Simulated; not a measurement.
# Ni2SrSb2Pt6O4, a composed functional: a self-consistent calculation at fixed positions

Program: an electronic-structure code (development build), plane waves with its own PAW datasets. The cell is a stack of two films. It was generated, and needn't be a real material.

## Input

Lengths are in Å, energies in eV and positions fractional. Keys for the starting density, mixing and convergence are left out.

```yaml
crystal:
  lattice:
    - [5.859409, 0.025147, -0.013336]
    - [-2.140251, 4.4126, 0.026209]
    - [-0.022831, 0.048014, 10.054369]
  atoms:
    - { symbol: Ni, position: [0.094061, 0.033273, 0.164017], spin: 2.0 }
    - { symbol: Ni, position: [0.294775, 0.654177, 0.366231], spin: 2.0 }
    - { symbol: Sr, position: [0.544763, 0.746801, 0.044161], spin: 0.0 }
    - { symbol: Sb, position: [0.473644, 0.21298, 0.30938], spin: 0.0 }
    - { symbol: Sb, position: [0.943511, 0.496936, 0.20562], spin: 0.0 }
    - { symbol: Pt, position: [0.934231, 0.565664, 0.504287], spin: 0.0 }
    - { symbol: Pt, position: [0.651752, 0.892072, 0.510045], spin: 0.0 }
    - { symbol: Pt, position: [0.259709, 0.224397, 0.511193], spin: 0.0 }
    - { symbol: Pt, position: [0.632867, 0.168867, 0.77132], spin: 0.0 }
    - { symbol: Pt, position: [0.922669, 0.9656, 0.770241], spin: 0.0 }
    - { symbol: Pt, position: [0.271709, 0.526617, 0.754363], spin: 0.0 }
    - { symbol: O, position: [0.631696, 0.558364, 0.648545], spin: 0.0 }
    - { symbol: O, position: [0.318578, 0.942038, 0.873511], spin: 0.0 }
    - { symbol: O, position: [0.977892, 0.24786, 0.622878], spin: 0.0 }
    - { symbol: O, position: [0.956138, 0.234233, 0.88778], spin: 0.0 }
kpoints:
  mp_grid: { grid: [4, 4, 2], shift: [0.0, 0.5, 0.5] }
magnetization:
  spin_polarized: true
scf:
  occupations: { method: gaussian, width: 0.2267 }
hamiltonian:
  pseudopotentials: { kind: paw }
  xc:
    exchange: { pbe: { weight: 1.0, kappa: 0.529, mu: 0.1644 } }
    correlation: lyp
basis:
  ecutwfc: 420
```

## Result

- Free energy: -104703.5473 eV per cell, -6980.2365 eV per atom (its zero depends on the PAW datasets)
- Energy extrapolated to zero smearing: -104703.3616 eV per cell
- Valence electrons: 208
- k-points at the start of the run: 16
- Spin: collinear, with every site's spin moment under 0.01 μB

Electrons near each atom are the smooth valence density's integral over a sphere (radii in Å: Ni 1.38, Sr 1.40, Sb 1.40, Pt 1.40, O 0.95). The spheres may overlap, only waves up to 11 Å⁻¹ are summed, and the values aren't ionic charges.

| Atom | Electrons |
|---|---|
| Ni 1 | 17.53 |
| Ni 2 | 18.01 |
| Sr 3 | 8.01 |
| Sb 4 | 13.43 |
| Sb 5 | 13.29 |
| Pt 6 | 16.97 |
| Pt 7 | 16.96 |
| Pt 8 | 17.13 |
| Pt 9 | 17.21 |
| Pt 10 | 17.84 |
| Pt 11 | 16.89 |
| O 12 | 5.56 |
| O 13 | 5.52 |
| O 14 | 5.79 |
| O 15 | 5.78 |

Long-wave Fourier components of the smooth valence density, as its integral over the cell times exp(-iG·r), in electrons:

| h k l | d, Å | Re | Im |
|---|---|---|---|
| 0 0 1 | 10.054 | -40.7 | 13.2 |
| 1 0 0 | 5.283 | 11.3 | -12.8 |
| 0 0 2 | 5.027 | -22.1 | 4.02 |
| 1 0 1 | 4.677 | -12.5 | -0.08 |
| 1 0 -1 | 4.676 | 28.0 | 5.85 |
| 1 -1 0 | 4.474 | -1.22 | 16.9 |
| 0 1 0 | 4.422 | 5.27 | -7.81 |
| 1 -1 -1 | 4.103 | 27.5 | -8.50 |
| 1 -1 1 | 4.073 | -22.2 | 1.98 |
| 0 1 1 | 4.062 | 26.8 | 6.32 |
| 0 1 -1 | 4.033 | 8.75 | -10.5 |
| 1 0 2 | 3.642 | 8.31 | -17.3 |
| 1 0 -2 | 3.642 | -20.4 | 26.9 |
| 1 -1 -2 | 3.358 | 14.6 | 30.9 |

This state isn't known to be the ground state.
